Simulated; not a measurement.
# TlSmAg2, PBE: a self-consistent calculation at fixed positions

Program: an electronic-structure code (development build), plane waves with its own PAW datasets. The cell is a known structure type with other elements put in, then strained and with its atoms displaced. It was generated, and needn't be a real material.

## Input

Lengths are in Å, energies in eV and positions fractional. Keys for the starting density, mixing and convergence are left out.

```yaml
crystal:
  lattice:
    - [0.005593, 3.563265, 3.644747]
    - [3.514712, 0.046599, 3.603741]
    - [3.551281, 3.558828, 0.01003]
  atoms:
    - { symbol: Tl, position: [0.010023, 0.96804, 0.016337] }
    - { symbol: Sm, position: [0.518133, 0.486849, 0.522407] }
    - { symbol: Ag, position: [0.237948, 0.242577, 0.296992] }
    - { symbol: Ag, position: [0.716298, 0.778386, 0.772576] }
kpoints:
  mp_grid: { grid: [4, 5, 5], shift: [0.0, 0.0, 0.0] }
magnetization:
  spin_polarized: false
scf:
  occupations: { method: fermi_dirac }
  lower_state_search: "off"
hamiltonian:
  pseudopotentials: { kind: paw }
  xc: pbe
basis:
  ecutwfc: 420
```

## Result

- Free energy: -34865.9854 eV per cell, -8716.4964 eV per atom (its zero depends on the PAW datasets)
- Energy extrapolated to zero smearing: -34865.5690 eV per cell
- Valence electrons: 67
- k-points at the start of the run: 51
- Spin: not polarised

Electrons near each atom are the smooth valence density's integral over a sphere (radii in Å: Tl 1.40, Sm 1.40, Ag 1.40). The spheres may overlap, only waves up to 11 Å⁻¹ are summed, and the values aren't ionic charges.

| Atom | Electrons |
|---|---|
| Tl 1 | 11.34 |
| Sm 2 | 13.71 |
| Ag 3 | 18.09 |
| Ag 4 | 18.10 |

Long-wave Fourier components of the smooth valence density, as its integral over the cell times exp(-iG·r), in electrons:

| h k l | d, Å | Re | Im |
|---|---|---|---|
| 1 1 1 | 4.137 | -0.89 | 2.09 |
| 1 0 0 | 4.127 | -3.99 | 0.41 |
| 0 0 1 | 4.122 | -4.22 | 1.12 |
| 0 1 0 | 4.065 | 1.24 | 0.66 |
| 1 1 0 | 3.619 | -9.98 | -1.40 |
| 1 0 1 | 3.537 | -10.1 | -1.79 |
| 0 1 1 | 3.530 | -8.91 | 8.09 |
| 2 1 1 | 2.548 | 34.5 | -2.13 |
| 1 0 -1 | 2.538 | 33.3 | 8.20 |
| 1 2 1 | 2.516 | 33.7 | -3.80 |
| 1 1 2 | 2.514 | 32.5 | -10.2 |
| 0 1 -1 | 2.512 | 33.3 | 6.46 |
| 1 -1 0 | 2.484 | 32.8 | 1.63 |
| 2 1 0 | 2.184 | -1.04 | 1.28 |

This state isn't known to be the ground state.
